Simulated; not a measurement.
# Ba3S12, r2SCAN: a self-consistent calculation at fixed positions

Program: an electronic-structure code (development build), plane waves with its own PAW datasets. The cell is a crystal's, with a point defect. It was generated, and needn't be a real material.

## Input

Lengths are in Å, energies in eV and positions fractional. Keys for the starting density, mixing and convergence are left out.

```yaml
crystal:
  lattice:
    - [8.015026, 0.025177, 0.152176]
    - [0.029172, 9.608015, 0.125242]
    - [0.08816, 0.062621, 4.770167]
  atoms:
    - { symbol: Ba, position: [0.996615, 0.99497, 0.956304] }
    - { symbol: Ba, position: [0.49461, 0.504352, 0.019028] }
    - { symbol: Ba, position: [0.996931, 0.512982, 0.984934] }
    - { symbol: S, position: [0.234909, 0.241217, 0.990796] }
    - { symbol: S, position: [0.73225, 0.756538, 0.99899] }
    - { symbol: S, position: [0.754028, 0.262416, 0.987889] }
    - { symbol: S, position: [0.251871, 0.750516, 0.978033] }
    - { symbol: S, position: [0.257979, 0.512343, 0.501769] }
    - { symbol: S, position: [0.745358, 0.50522, 0.506786] }
    - { symbol: S, position: [0.765014, 0.002388, 0.49787] }
    - { symbol: S, position: [0.262093, 0.018518, 0.491108] }
    - { symbol: S, position: [0.127475, 0.308813, 0.363485] }
    - { symbol: S, position: [0.868748, 0.688482, 0.378451] }
    - { symbol: S, position: [0.631068, 0.177623, 0.628724] }
    - { symbol: S, position: [0.394907, 0.808732, 0.615174] }
kpoints:
  mp_grid: { grid: [3, 2, 4], shift: [0.5, 0.0, 0.0] }
magnetization:
  spin_polarized: false
scf:
  occupations: { method: fermi_dirac }
  lower_state_search: "off"
hamiltonian:
  pseudopotentials: { kind: paw }
  xc: r2scan
total_charge: -1
basis:
  ecutwfc: 500
```

## Result

- Free energy: -28766.9359 eV per cell, -1917.7957 eV per atom (its zero depends on the PAW datasets)
- Energy extrapolated to zero smearing: -28766.8589 eV per cell
- Valence electrons: 103
- k-points at the start of the run: 14
- Spin: not polarised

Electrons near each atom are the smooth valence density's integral over a sphere (radii in Å: Ba 1.40, S 1.32). The spheres may overlap, only waves up to 11 Å⁻¹ are summed, and the values aren't ionic charges.

| Atom | Electrons |
|---|---|
| Ba 1 | 7.43 |
| Ba 2 | 7.43 |
| Ba 3 | 7.54 |
| S 4 | 5.41 |
| S 5 | 5.30 |
| S 6 | 5.34 |
| S 7 | 5.43 |
| S 8 | 5.31 |
| S 9 | 5.47 |
| S 10 | 5.40 |
| S 11 | 5.16 |
| S 12 | 5.41 |
| S 13 | 5.50 |
| S 14 | 5.33 |
| S 15 | 5.24 |

Long-wave Fourier components of the smooth valence density, as its integral over the cell times exp(-iG·r), in electrons:

| h k l | d, Å | Re | Im |
|---|---|---|---|
| 0 1 0 | 9.605 | -8.24 | 1.30 |
| 1 0 0 | 8.011 | 7.46 | 0.76 |
| 1 1 0 | 6.169 | 1.58 | -1.10 |
| 1 -1 0 | 6.136 | 3.20 | 1.49 |
| 0 2 0 | 4.803 | 6.72 | -3.13 |
| 0 0 1 | 4.766 | 6.48 | 2.33 |
| 0 1 1 | 4.314 | -6.18 | 5.80 |
| 0 1 -1 | 4.226 | -5.51 | -5.02 |
| 1 0 1 | 4.165 | 5.37 | -5.15 |
| 1 2 0 | 4.129 | 10.1 | 0.00 |
| 1 -2 0 | 4.109 | 0.16 | 0.38 |
| 1 0 -1 | 4.031 | 6.19 | 4.40 |
| 2 0 0 | 4.005 | -14.3 | 0.88 |
| 1 1 1 | 3.857 | 6.98 | 6.71 |

This state isn't known to be the ground state.
